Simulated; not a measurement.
# Be2O4H2, a composed functional: a self-consistent calculation at fixed positions

Program: an electronic-structure code (development build), plane waves with its own PAW datasets. The cell is a known structure type with other elements put in, at an estimated volume. It was generated, and needn't be a real material.

## Input

Lengths are in Å, energies in eV and positions fractional. Keys for the starting density, mixing and convergence are left out.

```yaml
crystal:
  lattice:
    - [-3.684449, 0.0, 0.0]
    - [0.0, 0.0, 2.913285]
    - [0.0, 5.902735, 1.456643]
  atoms:
    - { symbol: Be, position: [0.75, 0.19, 0.62] }
    - { symbol: Be, position: [0.25, 0.81, 0.38] }
    - { symbol: O, position: [0.75, 0.81, 0.38] }
    - { symbol: O, position: [0.25, 0.19, 0.62] }
    - { symbol: O, position: [0.75, 0.577, 0.846] }
    - { symbol: O, position: [0.25, 0.423, 0.154] }
    - { symbol: H, position: [0.0, 0.0, 0.0] }
    - { symbol: H, position: [0.5, 0.0, 0.0] }
kpoints:
  mp_grid: { grid: [3, 4, 2], shift: [0, 0, 0] }
magnetization:
  spin_polarized: false
scf:
  occupations: { method: fermi_dirac }
hamiltonian:
  pseudopotentials: { kind: paw }
  xc:
    exchange: pbe
    correlation: pbe
    exx: { coeff: 0.413, omega: 0.191 }
basis:
  ecutwfc: 420
```

## Result

The hybrid ran on the mesh above. Its free energy and density were then corrected to a 5×6×3 mesh, by adding the change that a PBE run showed between the two meshes.

- Free energy: -2473.9484 eV per cell, -309.2435 eV per atom (its zero depends on the PAW datasets)
- Valence electrons: 30
- k-points at the start of the run: 12
- Spin: not polarised

Electrons near each atom are the smooth valence density's integral over a sphere (radii in Å: Be 1.31, O 0.95, H 0.66). The spheres may overlap, only waves up to 11 Å⁻¹ are summed, and the values aren't ionic charges.

| Atom | Electrons |
|---|---|
| Be 1 | 2.34 |
| Be 2 | 2.34 |
| O 3 | 5.61 |
| O 4 | 5.61 |
| O 5 | 5.40 |
| O 6 | 5.40 |
| H 7 | 0.27 |
| H 8 | 0.27 |

Long-wave Fourier components of the smooth valence density, as its integral over the cell times exp(-iG·r), in electrons:

| h k l | d, Å | Re | Im |
|---|---|---|---|
| 0 0 1 | 5.903 | -2.31 | 0.00 |
| 1 0 1 | 3.126 | -1.71 | 0.00 |
| 1 0 -1 | 3.126 | 1.71 | 0.00 |
| 0 0 2 | 2.951 | -1.67 | 0.00 |
| 0 1 0 | 2.828 | -3.33 | 0.00 |
| 0 1 1 | 2.828 | -3.33 | 0.00 |
| 0 1 2 | 2.341 | -7.21 | 0.00 |
| 0 1 -1 | 2.341 | -7.20 | 0.00 |
| 1 0 2 | 2.304 | -13.3 | 0.00 |
| 1 0 -2 | 2.304 | 13.3 | 0.00 |
| 1 1 0 | 2.244 | -9.42 | 0.00 |
| 1 1 1 | 2.244 | 9.43 | 0.00 |
| 1 -1 0 | 2.244 | 9.42 | 0.00 |
| 1 -1 -1 | 2.244 | -9.43 | 0.00 |

This state isn't known to be the ground state.
